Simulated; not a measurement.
# ZnLa, r2SCAN: a self-consistent calculation at fixed positions

Program: an electronic-structure code (development build), plane waves with its own PAW datasets. The cell is a known structure type with other elements put in, then strained and with its atoms displaced. It was generated, and needn't be a real material.

## Input

Lengths are in Å, energies in eV and positions fractional. Keys for the starting density, mixing and convergence are left out.

```yaml
crystal:
  lattice:
    - [3.578382, -0.016266, -0.000361]
    - [-0.016266, 3.581376, -0.005516]
    - [-0.000361, -0.005516, 3.602962]
  atoms:
    - { symbol: Zn, position: [0.010375, 0.939237, 0.047274] }
    - { symbol: La, position: [0.492926, 0.474244, 0.353338] }
kpoints:
  mp_grid: { grid: [5, 5, 5], shift: [0.5, 0.5, 0.0] }
magnetization:
  spin_polarized: false
scf:
  occupations: { method: fermi_dirac }
  lower_state_search: "off"
hamiltonian:
  pseudopotentials: { kind: paw }
  xc: r2scan
basis:
  ecutwfc: 500
```

## Result

- Free energy: -9589.8816 eV per cell, -4794.9408 eV per atom (its zero depends on the PAW datasets)
- Energy extrapolated to zero smearing: -9589.8508 eV per cell
- Valence electrons: 23
- k-points at the start of the run: 63
- Spin: not polarised

Electrons near each atom are the smooth valence density's integral over a sphere (radii in Å: Zn 1.40, La 1.40). The spheres may overlap, only waves up to 11 Å⁻¹ are summed, and the values aren't ionic charges.

| Atom | Electrons |
|---|---|
| Zn 1 | 11.50 |
| La 2 | 8.42 |

Long-wave Fourier components of the smooth valence density, as its integral over the cell times exp(-iG·r), in electrons:

| h k l | d, Å | Re | Im |
|---|---|---|---|
| 0 0 1 | 3.603 | 5.73 | -6.96 |
| 0 1 0 | 3.581 | 3.48 | 2.63 |
| 1 0 0 | 3.578 | 4.07 | -0.84 |
| 0 1 -1 | 2.544 | 7.96 | 2.85 |
| 1 -1 0 | 2.543 | 9.64 | -3.62 |
| 1 0 -1 | 2.539 | 9.21 | -0.41 |
| 1 0 1 | 2.539 | 8.71 | -0.39 |
| 0 1 1 | 2.536 | 8.90 | 3.13 |
| 1 1 0 | 2.520 | 9.87 | 2.92 |
| 1 -1 1 | 2.079 | 3.57 | -5.63 |
| 1 -1 -1 | 2.076 | 5.57 | 0.47 |
| 1 1 -1 | 2.067 | 4.02 | 4.81 |
| 1 1 1 | 2.063 | 5.75 | -1.35 |
| 0 0 2 | 1.802 | 4.52 | -2.47 |

This state isn't known to be the ground state.
